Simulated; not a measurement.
# Zn11Se12, r2SCAN: a self-consistent calculation at fixed positions

Program: an electronic-structure code (development build), plane waves with its own PAW datasets. The cell is a crystal's, with a point defect. It was generated, and needn't be a real material.

## Input

Lengths are in Å, energies in eV and positions fractional. Keys for the starting density, mixing and convergence are left out.

```yaml
crystal:
  lattice:
    - [0.0, 5.69540862, 5.69540862]
    - [5.69540862, 0.0, 5.69540862]
    - [8.54311292, 8.54311292, 0.0]
  atoms:
    - { symbol: Zn, position: [0.0, 0.0, 0.333333333] }
    - { symbol: Zn, position: [0.0, 0.0, 0.666666667] }
    - { symbol: Zn, position: [0.0, 0.5, 0.0] }
    - { symbol: Zn, position: [0.0, 0.5, 0.333333333] }
    - { symbol: Zn, position: [0.0, 0.5, 0.666666667] }
    - { symbol: Zn, position: [0.5, 0.0, 0.0] }
    - { symbol: Zn, position: [0.5, 0.0, 0.333333333] }
    - { symbol: Zn, position: [0.5, 0.0, 0.666666667] }
    - { symbol: Zn, position: [0.5, 0.5, 0.0] }
    - { symbol: Zn, position: [0.5, 0.5, 0.333333333] }
    - { symbol: Zn, position: [0.5, 0.5, 0.666666667] }
    - { symbol: Se, position: [0.125, 0.125, 0.083333333], spin: 0.25 }
    - { symbol: Se, position: [0.125, 0.125, 0.416666667] }
    - { symbol: Se, position: [0.125, 0.125, 0.75], spin: 0.25 }
    - { symbol: Se, position: [0.125, 0.625, 0.083333333], spin: 0.25 }
    - { symbol: Se, position: [0.125, 0.625, 0.416666667] }
    - { symbol: Se, position: [0.125, 0.625, 0.75] }
    - { symbol: Se, position: [0.625, 0.125, 0.083333333], spin: 0.25 }
    - { symbol: Se, position: [0.625, 0.125, 0.416666667] }
    - { symbol: Se, position: [0.625, 0.125, 0.75] }
    - { symbol: Se, position: [0.625, 0.625, 0.083333333] }
    - { symbol: Se, position: [0.625, 0.625, 0.416666667] }
    - { symbol: Se, position: [0.625, 0.625, 0.75] }
kpoints:
  mp_grid: { grid: [3, 3, 2], shift: [0.5, 0.5, 0.5] }
magnetization:
  spin_polarized: true
scf:
  occupations: { method: fermi_dirac, width: 0.0247 }
hamiltonian:
  pseudopotentials: { kind: paw }
  xc: r2scan
basis:
  ecutwfc: 500
total_charge: -1
```

## Result

- Free energy: -102330.6542 eV per cell, -4449.1589 eV per atom (its zero depends on the PAW datasets)
- Energy extrapolated to zero smearing: -102330.6482 eV per cell
- Valence electrons: 325
- k-points at the start of the run: 6
- Spin: collinear

Electrons near each atom are the smooth valence density's integral over a sphere (radii in Å: Zn 1.40, Se 1.40). The spheres may overlap, only waves up to 11 Å⁻¹ are summed, and the values aren't ionic charges. The spin moments are the program's own, from other spheres that don't overlap.

| Atom | Electrons | Spin moment, μB |
|---|---|---|
| Zn 1 | 11.31 | 0.00 |
| Zn 2 | 11.32 | 0.00 |
| Zn 3 | 11.31 | 0.01 |
| Zn 4 | 11.31 | 0.00 |
| Zn 5 | 11.31 | 0.00 |
| Zn 6 | 11.31 | 0.01 |
| Zn 7 | 11.31 | 0.00 |
| Zn 8 | 11.31 | 0.00 |
| Zn 9 | 11.31 | 0.01 |
| Zn 10 | 11.31 | 0.00 |
| Zn 11 | 11.31 | 0.00 |
| Se 12 | 15.07 | 0.17 |
| Se 13 | 15.21 | 0.03 |
| Se 14 | 15.10 | 0.04 |
| Se 15 | 15.06 | 0.16 |
| Se 16 | 15.21 | 0.01 |
| Se 17 | 15.21 | 0.00 |
| Se 18 | 15.06 | 0.16 |
| Se 19 | 15.21 | 0.01 |
| Se 20 | 15.21 | 0.00 |
| Se 21 | 15.20 | 0.01 |
| Se 22 | 15.21 | 0.00 |
| Se 23 | 15.21 | 0.00 |

Long-wave Fourier components of the smooth valence density, as its integral over the cell times exp(-iG·r), in electrons:

| h k l | d, Å | Re | Im |
|---|---|---|---|
| 0 0 1 | 9.865 | -11.3 | 0.01 |
| 1 1 1 | 6.975 | -10.9 | 0.05 |
| 1 0 0 | 6.577 | -10.7 | -0.14 |
| 0 1 0 | 6.577 | -10.7 | -0.14 |
| 1 0 1 | 6.577 | -10.8 | 0.02 |
| 0 1 1 | 6.577 | -10.8 | 0.02 |
| 1 1 0 | 5.695 | -10.6 | -0.05 |
| 1 1 2 | 5.695 | -10.5 | 0.14 |
| 0 0 2 | 4.932 | -10.2 | -0.17 |
| 1 0 -1 | 4.785 | -10.1 | -0.05 |
| 0 1 -1 | 4.785 | -10.1 | -0.05 |
| 0 1 2 | 4.785 | -10.2 | 0.03 |
| 1 0 2 | 4.785 | -10.2 | 0.03 |
| 1 -1 0 | 4.027 | -9.45 | 0.00 |

This state isn't known to be the ground state.
